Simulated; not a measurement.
# Cl8Li4Ga2, PBE: a self-consistent calculation at fixed positions

Program: an electronic-structure code (development build), plane waves with its own PAW datasets. The cell is a known structure type with other elements put in, then strained and with its atoms displaced. It was generated, and needn't be a real material.

## Input

Lengths are in Å, energies in eV and positions fractional. Keys for the starting density, mixing and convergence are left out.

```yaml
crystal:
  lattice:
    - [-0.061251, 5.189103, 5.237855]
    - [5.121001, -0.003977, 5.180581]
    - [5.114684, 5.125514, 0.002339]
  atoms:
    - { symbol: Cl, position: [0.241238, 0.267542, 0.256991] }
    - { symbol: Cl, position: [0.278631, 0.725633, 0.750464] }
    - { symbol: Cl, position: [0.250129, 0.26048, 0.737963] }
    - { symbol: Cl, position: [0.746546, 0.243754, 0.748742] }
    - { symbol: Cl, position: [0.739962, 0.237758, 0.265755] }
    - { symbol: Cl, position: [0.752009, 0.745306, 0.745641] }
    - { symbol: Cl, position: [0.22951, 0.750131, 0.256767] }
    - { symbol: Cl, position: [0.763765, 0.753342, 0.25788] }
    - { symbol: Li, position: [0.514861, 0.483203, 0.516454] }
    - { symbol: Li, position: [0.005957, 0.51934, 0.49938] }
    - { symbol: Li, position: [0.487649, 0.464195, 0.003879] }
    - { symbol: Li, position: [0.495098, 0.994928, 0.500541] }
    - { symbol: Ga, position: [0.13616, 0.113867, 0.119982] }
    - { symbol: Ga, position: [0.887792, 0.870354, 0.873095] }
kpoints:
  mp_grid: { grid: [3, 3, 3], shift: [0.0, 0.5, 0.5] }
magnetization:
  spin_polarized: false
scf:
  occupations: { method: fermi_dirac }
  lower_state_search: "off"
hamiltonian:
  pseudopotentials: { kind: paw }
  xc: pbe
basis:
  ecutwfc: 420
```

## Result

- Free energy: -17038.3677 eV per cell, -1217.0263 eV per atom (its zero depends on the PAW datasets)
- Energy extrapolated to zero smearing: -17038.2852 eV per cell
- Valence electrons: 94
- k-points at the start of the run: 14
- Spin: not polarised

Electrons near each atom are the smooth valence density's integral over a sphere (radii in Å: Cl 1.28, Li 1.40, Ga 1.40). The spheres may overlap, only waves up to 11 Å⁻¹ are summed, and the values aren't ionic charges.

| Atom | Electrons |
|---|---|
| Cl 1 | 6.28 |
| Cl 2 | 6.28 |
| Cl 3 | 6.28 |
| Cl 4 | 6.30 |
| Cl 5 | 6.25 |
| Cl 6 | 6.27 |
| Cl 7 | 6.31 |
| Cl 8 | 6.28 |
| Li 9 | 2.70 |
| Li 10 | 2.80 |
| Li 11 | 2.76 |
| Li 12 | 2.69 |
| Ga 13 | 12.20 |
| Ga 14 | 12.19 |

Long-wave Fourier components of the smooth valence density, as its integral over the cell times exp(-iG·r), in electrons:

| h k l | d, Å | Re | Im |
|---|---|---|---|
| 1 0 0 | 6.042 | 11.5 | -1.20 |
| 0 1 0 | 5.954 | 10.4 | 0.39 |
| 1 1 1 | 5.947 | -8.51 | 0.62 |
| 0 0 1 | 5.944 | 9.46 | 0.56 |
| 1 1 0 | 5.208 | 0.41 | 3.86 |
| 1 0 1 | 5.159 | 0.19 | -2.83 |
| 0 1 1 | 5.148 | 0.71 | -1.26 |
| 2 1 1 | 3.686 | -19.5 | -0.96 |
| 1 0 -1 | 3.680 | 19.7 | -0.30 |
| 1 -1 0 | 3.668 | 19.7 | -1.78 |
| 0 1 -1 | 3.644 | 19.6 | 1.50 |
| 1 2 1 | 3.642 | -19.3 | -0.89 |
| 1 1 2 | 3.620 | -19.8 | -1.01 |
| 2 1 0 | 3.157 | -17.6 | 1.48 |

This state isn't known to be the ground state.
